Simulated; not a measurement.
# Cu2Te2, PBE +U: a self-consistent calculation at fixed positions

Program: an electronic-structure code (development build), plane waves with its own PAW datasets. The cell is a known structure type with other elements put in, at an estimated volume. It was generated, and needn't be a real material.

## Input

Lengths are in Å, energies in eV and positions fractional. Keys for the starting density, mixing and convergence are left out.

```yaml
crystal:
  lattice:
    - [2.80558088, 2.80558088, 0.0]
    - [-2.80558088, 2.80558088, 0.0]
    - [0.0, 0.0, 5.61116176]
  atoms:
    - { symbol: Cu, position: [0.0, 0.0, 0.0], spin: 1.0 }
    - { symbol: Cu, position: [0.5, 0.5, 0.5], spin: 1.0 }
    - { symbol: Te, position: [0.0, 0.0, 0.5] }
    - { symbol: Te, position: [0.5, 0.5, 0.0] }
kpoints:
  mp_grid: { grid: [5, 5, 3], shift: [0.0, 0.0, 0.0] }
magnetization:
  spin_polarized: true
scf:
  occupations: { method: fermi_dirac }
hamiltonian:
  pseudopotentials: { kind: paw }
  xc: pbe
  hubbard:
    projectors: all-electron-ortho-atomic
    sites: [{ species: Cu, l: d, u_eff: 6.53 }]
basis:
  ecutwfc: 420
```

## Result

- Free energy: -27208.8579 eV per cell, -6802.2145 eV per atom (its zero depends on the PAW datasets)
- Energy extrapolated to zero smearing: -27208.8131 eV per cell
- Valence electrons: 70
- k-points at the start of the run: 12
- Spin: collinear, with every site's spin moment under 0.01 μB

Electrons near each atom are the smooth valence density's integral over a sphere (radii in Å: Cu 1.40, Te 1.40). The spheres may overlap, only waves up to 11 Å⁻¹ are summed, and the values aren't ionic charges.

| Atom | Electrons |
|---|---|
| Cu 1 | 18.33 |
| Cu 2 | 18.33 |
| Te 3 | 14.03 |
| Te 4 | 14.03 |

Long-wave Fourier components of the smooth valence density, as the integral over the cell of the density times exp(-iG·r), in electrons:

| h k l | d, Å | Re | Im |
|---|---|---|---|
| 0 1 1 | 3.240 | 10.2 | 0.00 |
| 0 1 -1 | 3.240 | 10.2 | 0.00 |
| 1 0 1 | 3.240 | 10.2 | 0.00 |
| 1 0 -1 | 3.240 | 10.2 | 0.00 |
| 0 0 2 | 2.806 | 45.8 | 0.00 |
| 1 1 0 | 2.806 | 45.8 | 0.00 |
| 1 -1 0 | 2.806 | 45.8 | 0.00 |
| 0 2 0 | 1.984 | 34.6 | 0.00 |
| 1 1 2 | 1.984 | 34.6 | 0.00 |
| 1 1 -2 | 1.984 | 34.6 | 0.00 |
| 1 -1 2 | 1.984 | 34.6 | 0.00 |
| 1 -1 -2 | 1.984 | 34.6 | 0.00 |
| 2 0 0 | 1.984 | 34.6 | 0.00 |
| 0 1 3 | 1.692 | 10.4 | 0.00 |

This state isn't known to be the ground state.
